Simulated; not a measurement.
# La2Co2C, HSE06: a self-consistent calculation at fixed positions

Program: an electronic-structure code (development build), plane waves with its own PAW datasets. The cell is a crystal's, with a point defect. It was generated, and needn't be a real material.

## Input

Lengths are in Å, energies in eV and positions fractional. Keys for the starting density, mixing and convergence are left out.

```yaml
crystal:
  lattice:
    - [-1.887413, 3.032948, 4.305407]
    - [4.27434, 0.035032, 0.206331]
    - [1.938621, 3.016521, -4.270787]
  atoms:
    - { symbol: La, position: [0.206458, 0.713439, 0.793735] }
    - { symbol: La, position: [0.818995, 0.336656, 0.184695] }
    - { symbol: Co, position: [0.315633, 0.029869, 0.301366] }
    - { symbol: Co, position: [0.679907, 0.007022, 0.710672] }
    - { symbol: C, position: [0.967837, 0.991982, 0.011703] }
kpoints:
  mp_grid: { grid: [2, 3, 2], shift: [0, 0, 0] }
magnetization:
  spin_polarized: false
scf:
  occupations: { method: fermi_dirac }
hamiltonian:
  pseudopotentials: { kind: paw }
  xc: hse06
basis:
  ecutwfc: 420
```

## Result

The hybrid ran on the mesh above. Its free energy and density were then corrected to a 4×5×4 mesh, by adding the change that a PBE run showed between the two meshes.

- Free energy: -23005.3474 eV per cell, -4601.0695 eV per atom (its zero depends on the PAW datasets)
- Valence electrons: 60
- k-points at the start of the run: 8
- Spin: not polarised

Electrons near each atom are the smooth valence density's integral over a sphere (radii in Å: La 1.40, Co 1.39, C 1.06). The spheres may overlap, only waves up to 11 Å⁻¹ are summed, and the values aren't ionic charges.

| Atom | Electrons |
|---|---|
| La 1 | 8.18 |
| La 2 | 8.26 |
| Co 3 | 16.81 |
| Co 4 | 17.08 |
| C 5 | 3.81 |

Long-wave Fourier components of the smooth valence density, as its integral over the cell times exp(-iG·r), in electrons:

| h k l | d, Å | Re | Im |
|---|---|---|---|
| 1 0 0 | 5.000 | -4.38 | 0.14 |
| 0 0 1 | 4.952 | -0.36 | 0.35 |
| 1 0 -1 | 4.375 | 22.5 | 3.87 |
| 0 1 0 | 3.987 | 26.9 | -2.44 |
| 1 -1 -1 | 3.688 | 26.7 | 5.25 |
| 0 1 1 | 3.508 | -16.6 | 2.30 |
| 1 -1 0 | 3.456 | -16.4 | -1.54 |
| 1 0 1 | 3.024 | -8.69 | 0.67 |
| 1 1 0 | 2.862 | -4.23 | 0.45 |
| 0 1 -1 | 2.816 | 2.32 | -0.53 |
| 2 0 -1 | 2.638 | -16.1 | 1.26 |
| 1 -1 -2 | 2.627 | 2.04 | -0.69 |
| 2 -1 -1 | 2.619 | -4.19 | -1.51 |
| 1 0 -2 | 2.617 | -6.66 | 1.52 |

This state isn't known to be the ground state.
